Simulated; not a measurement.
# O6Ba2Pb2, r2SCAN: a self-consistent calculation at fixed positions

Program: an electronic-structure code (development build), plane waves with its own PAW datasets. The cell is a slab in vacuum. It was generated, and needn't be a real material.

## Input

Lengths are in Å, energies in eV and positions fractional. Keys for the starting density, mixing and convergence are left out.

```yaml
crystal:
  lattice:
    - [5.914023, 0.0, 0.0]
    - [-3.151837, -4.939586, 0.0]
    - [0.0, 0.0, 15.972862]
  atoms:
    - { symbol: O, position: [0.557339, 0.924719, 0.281388] }
    - { symbol: O, position: [0.834202, 0.563829, 0.133846] }
    - { symbol: Ba, position: [0.883262, 0.131312, 0.120053] }
    - { symbol: Ba, position: [0.508574, 0.424087, 0.279474] }
    - { symbol: Pb, position: [0.192272, 0.769086, 0.183536] }
    - { symbol: Pb, position: [0.515236, 0.447495, 0.029967] }
    - { symbol: O, position: [0.33438, 0.042757, 0.10025] }
    - { symbol: O, position: [0.991524, 0.448769, 0.302492] }
    - { symbol: O, position: [0.308609, 0.5641, 0.133534] }
    - { symbol: O, position: [0.032664, 0.978628, 0.259204] }
kpoints:
  mp_grid: { grid: [4, 4, 1], shift: [0.0, 0.5, 0.0] }
magnetization:
  spin_polarized: false
scf:
  occupations: { method: fermi_dirac }
  lower_state_search: "off"
hamiltonian:
  pseudopotentials: { kind: paw }
  xc: r2scan
basis:
  ecutwfc: 500
```

## Result

- Free energy: -39176.9573 eV per cell, -3917.6957 eV per atom (its zero depends on the PAW datasets)
- Energy extrapolated to zero smearing: -39176.8747 eV per cell
- Valence electrons: 84
- k-points at the start of the run: 8
- Spin: not polarised

Electrons near each atom are the smooth valence density's integral over a sphere (radii in Å: O 0.95, Ba 1.40, Pb 1.40). The spheres may overlap, only waves up to 11 Å⁻¹ are summed, and the values aren't ionic charges.

| Atom | Electrons |
|---|---|
| O 1 | 5.37 |
| O 2 | 5.73 |
| Ba 3 | 7.40 |
| Ba 4 | 7.33 |
| Pb 5 | 12.84 |
| Pb 6 | 11.90 |
| O 7 | 5.74 |
| O 8 | 5.33 |
| O 9 | 5.82 |
| O 10 | 5.48 |

Long-wave Fourier components of the smooth valence density, as its integral over the cell times exp(-iG·r), in electrons:

| h k l | d, Å | Re | Im |
|---|---|---|---|
| 0 0 1 | 15.973 | 33.2 | -60.9 |
| 0 0 2 | 7.986 | -19.4 | -29.9 |
| 0 0 3 | 5.324 | -3.96 | -0.67 |
| 1 -1 0 | 5.162 | -0.21 | -7.92 |
| 1 0 0 | 4.986 | -4.66 | -8.43 |
| 0 1 0 | 4.940 | -9.75 | 3.98 |
| 1 -1 1 | 4.912 | 1.56 | -0.40 |
| 1 -1 -1 | 4.912 | 8.92 | -13.0 |
| 1 0 1 | 4.759 | -14.8 | -7.69 |
| 1 0 -1 | 4.759 | 0.32 | -1.51 |
| 0 1 1 | 4.719 | -0.50 | 2.08 |
| 0 1 -1 | 4.719 | -14.1 | -2.37 |
| 1 -1 2 | 4.335 | 6.27 | 0.73 |
| 1 -1 -2 | 4.335 | 17.0 | -5.37 |

This state isn't known to be the ground state.
